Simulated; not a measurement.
# P2Cu2Hf2, r2SCAN0: a self-consistent calculation at fixed positions

Program: an electronic-structure code (development build), plane waves with its own PAW datasets. The cell is strained, with displaced atoms. It was generated, and needn't be a real material.

## Input

Lengths are in Å, energies in eV and positions fractional. Keys for the starting density, mixing and convergence are left out.

```yaml
crystal:
  lattice:
    - [5.502123, 3.186583, -0.059507]
    - [-1.812595, 3.149437, -0.007786]
    - [1.802832, 3.129223, 5.883162]
  atoms:
    - { symbol: P, position: [0.003063, 0.329426, 0.248083] }
    - { symbol: P, position: [0.537213, 0.808786, 0.24391] }
    - { symbol: Cu, position: [0.333189, 0.63427, 0.618922], spin: 1.0 }
    - { symbol: Cu, position: [0.819022, 0.153905, 0.60802], spin: 1.0 }
    - { symbol: Hf, position: [0.018883, 0.00789, 0.002328] }
    - { symbol: Hf, position: [0.472274, 0.436057, 0.988177] }
kpoints:
  mp_grid: { grid: [2, 3, 2], shift: [0, 0, 0] }
magnetization:
  spin_polarized: true
scf:
  occupations: { method: fermi_dirac }
hamiltonian:
  pseudopotentials: { kind: paw }
  xc: r2scan0
basis:
  ecutwfc: 500
```

## Result

The hybrid ran on the mesh above. Its free energy and density were then corrected to a 3×5×3 mesh, by adding the change that an r2SCAN run showed between the two meshes.

- Free energy: -46232.4983 eV per cell, -7705.4164 eV per atom (its zero depends on the PAW datasets)
- Valence electrons: 100
- k-points at the start of the run: 8
- Spin: collinear
- Total spin moment of the cell: about -0.1 μB

Electrons near each atom are the smooth valence density's integral over a sphere (radii in Å: P 1.39, Cu 1.40, Hf 1.40). The spheres may overlap, only waves up to 11 Å⁻¹ are summed, and the values aren't ionic charges. The spin moments are the program's own, from other spheres that don't overlap.

| Atom | Electrons | Spin moment, μB |
|---|---|---|
| P 1 | 5.07 | -0.03 |
| P 2 | 4.62 | -0.05 |
| Cu 3 | 18.43 | 0.00 |
| Cu 4 | 18.44 | -0.01 |
| Hf 5 | 23.95 | 0.03 |
| Hf 6 | 23.74 | 0.04 |

Long-wave Fourier components of the smooth valence density, as its integral over the cell times exp(-iG·r), in electrons:

| h k l | d, Å | Re | Im |
|---|---|---|---|
| 0 0 1 | 5.916 | 19.4 | 16.4 |
| 1 0 0 | 5.644 | -1.11 | -5.16 |
| 1 0 1 | 5.557 | 2.28 | -11.2 |
| 0 1 0 | 3.478 | -0.25 | -9.43 |
| 0 1 1 | 3.470 | 3.05 | -9.58 |
| 1 0 -1 | 3.380 | -0.32 | -3.59 |
| 1 0 2 | 3.324 | 2.00 | -5.67 |
| 2 0 1 | 3.179 | 29.8 | -30.8 |
| 1 1 1 | 3.158 | 2.23 | 24.5 |
| 1 -1 0 | 3.151 | 21.6 | 25.6 |
| 0 0 2 | 2.958 | 34.7 | -27.1 |
| 2 0 0 | 2.822 | 18.4 | 24.1 |
| 1 1 0 | 2.801 | 56.2 | 9.18 |
| 1 -1 -1 | 2.788 | 54.9 | -18.0 |

This state isn't known to be the ground state.
